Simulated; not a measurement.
# Sb4S6, a composed functional: a self-consistent calculation at fixed positions

Program: an electronic-structure code (development build), plane waves with its own PAW datasets. The cell is a known structure type with other elements put in, then strained and with its atoms displaced. It was generated, and needn't be a real material.

## Input

Lengths are in Å, energies in eV and positions fractional. Keys for the starting density, mixing and convergence are left out.

```yaml
crystal:
  lattice:
    - [0.029559, 3.861296, -0.064379]
    - [6.671136, -1.877671, 0.158712]
    - [0.635998, 0.166508, -9.499653]
  atoms:
    - { symbol: Sb, position: [0.189534, 0.435093, 0.830484] }
    - { symbol: Sb, position: [0.801326, 0.551408, 0.120173] }
    - { symbol: Sb, position: [0.758734, 0.240792, 0.562463] }
    - { symbol: Sb, position: [0.367136, 0.770068, 0.44895] }
    - { symbol: S, position: [0.068903, 0.094684, 0.703271] }
    - { symbol: S, position: [0.923236, 0.895307, 0.289452] }
    - { symbol: S, position: [0.743114, 0.596507, 0.652385] }
    - { symbol: S, position: [0.184096, 0.453374, 0.312872] }
    - { symbol: S, position: [0.372249, 0.750186, 0.969249] }
    - { symbol: S, position: [0.617188, 0.226901, 0.047979] }
kpoints:
  mp_grid: { grid: [4, 2, 1], shift: [0, 0, 0] }
magnetization:
  spin_polarized: false
scf:
  occupations: { method: cold, width: 0.0314 }
hamiltonian:
  pseudopotentials: { kind: paw }
  xc:
    exchange: pbe
    correlation: pbe
    exx: { coeff: 0.282, omega: 0.192 }
basis:
  ecutwfc: 420
```

## Result

The hybrid ran on the mesh above. Its free energy and density were then corrected to a 5×3×2 mesh, by adding the change that a PBE run showed between the two meshes.

- Free energy: -31371.9180 eV per cell, -3137.1918 eV per atom (its zero depends on the PAW datasets)
- Valence electrons: 96
- k-points at the start of the run: 6
- Spin: not polarised

Electrons near each atom are the smooth valence density's integral over a sphere (radii in Å: Sb 1.40, S 1.32). The spheres may overlap, only waves up to 11 Å⁻¹ are summed, and the values aren't ionic charges.

| Atom | Electrons |
|---|---|
| Sb 1 | 12.91 |
| Sb 2 | 13.09 |
| Sb 3 | 13.08 |
| Sb 4 | 12.94 |
| S 5 | 5.46 |
| S 6 | 5.26 |
| S 7 | 5.27 |
| S 8 | 5.30 |
| S 9 | 5.26 |
| S 10 | 5.26 |

Long-wave Fourier components of the smooth valence density, as its integral over the cell times exp(-iG·r), in electrons:

| h k l | d, Å | Re | Im |
|---|---|---|---|
| 0 0 1 | 9.506 | -6.68 | 2.26 |
| 0 1 0 | 6.679 | -21.9 | 0.61 |
| 0 1 1 | 5.591 | 1.50 | -1.72 |
| 0 1 -1 | 5.347 | -28.3 | 0.62 |
| 0 0 2 | 4.753 | 7.81 | -5.10 |
| 0 1 2 | 3.962 | -4.91 | 5.42 |
| 0 1 -2 | 3.788 | 14.4 | 1.55 |
| 1 0 0 | 3.721 | 3.30 | 3.19 |
| 1 -1 0 | 3.694 | -14.7 | 7.75 |
| 1 0 1 | 3.521 | 10.2 | 1.61 |
| 1 -1 1 | 3.466 | -1.62 | -7.01 |
| 1 -1 -1 | 3.421 | 20.3 | -9.22 |
| 1 0 -1 | 3.412 | -3.47 | -2.97 |
| 0 2 0 | 3.340 | -5.25 | 0.40 |

This state isn't known to be the ground state.
